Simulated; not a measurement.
# W2O4Li, r2SCAN0: a self-consistent calculation at fixed positions

Program: an electronic-structure code (development build), plane waves with its own PAW datasets. The cell is a crystal's, with a point defect. It was generated, and needn't be a real material.

## Input

Lengths are in Å, energies in eV and positions fractional. Keys for the starting density, mixing and convergence are left out.

```yaml
crystal:
  lattice:
    - [5.388824, 0.018195, 0.135217]
    - [0.018195, 5.164204, 0.077202]
    - [0.077068, 0.044002, 2.954616]
  atoms:
    - { symbol: W, position: [0.001556, 0.98385, 0.018821] }
    - { symbol: W, position: [0.505358, 0.510758, 0.561059] }
    - { symbol: O, position: [0.264693, 0.329545, 0.038868] }
    - { symbol: O, position: [0.232037, 0.781923, 0.454392] }
    - { symbol: O, position: [0.703874, 0.675469, 0.042352] }
    - { symbol: O, position: [0.818813, 0.209833, 0.558101] }
    - { symbol: Li, position: [0.476783, 0.000396, 0.082132] }
kpoints:
  mp_grid: { grid: [2, 2, 4], shift: [0, 0, 0] }
magnetization:
  spin_polarized: false
scf:
  occupations: { method: fermi_dirac }
hamiltonian:
  pseudopotentials: { kind: paw }
  xc: r2scan0
total_charge: -1
basis:
  ecutwfc: 500
```

## Result

The hybrid ran on the mesh above. Its free energy and density were then corrected to a 4×4×6 mesh, by adding the change that an r2SCAN run showed between the two meshes.

- Free energy: -23249.8483 eV per cell, -3321.4069 eV per atom (its zero depends on the PAW datasets)
- Valence electrons: 56
- k-points at the start of the run: 12
- Spin: not polarised

Electrons near each atom are the smooth valence density's integral over a sphere (radii in Å: W 1.40, O 0.95, Li 1.40). The spheres may overlap, only waves up to 11 Å⁻¹ are summed, and the values aren't ionic charges.

| Atom | Electrons |
|---|---|
| W 1 | 12.52 |
| W 2 | 12.78 |
| O 3 | 5.75 |
| O 4 | 5.81 |
| O 5 | 5.85 |
| O 6 | 5.75 |
| Li 7 | 3.43 |

Long-wave Fourier components of the smooth valence density, as its integral over the cell times exp(-iG·r), in electrons:

| h k l | d, Å | Re | Im |
|---|---|---|---|
| 1 0 0 | 5.383 | -1.47 | -0.79 |
| 0 1 0 | 5.162 | -0.30 | 1.92 |
| 1 1 0 | 3.737 | 17.8 | -2.35 |
| 1 -1 0 | 3.715 | 16.6 | 1.77 |
| 0 0 1 | 2.951 | 2.24 | -1.05 |
| 2 0 0 | 2.692 | 0.18 | 0.69 |
| 1 0 1 | 2.645 | 4.27 | -1.53 |
| 0 1 1 | 2.595 | 10.2 | -2.64 |
| 0 2 0 | 2.581 | 1.89 | 0.26 |
| 1 0 -1 | 2.534 | 8.91 | 0.97 |
| 0 1 -1 | 2.530 | 5.04 | 2.76 |
| 2 1 0 | 2.392 | 9.34 | 2.07 |
| 1 1 1 | 2.383 | -13.4 | 5.06 |
| 2 -1 0 | 2.381 | -2.86 | 1.79 |

This state isn't known to be the ground state.
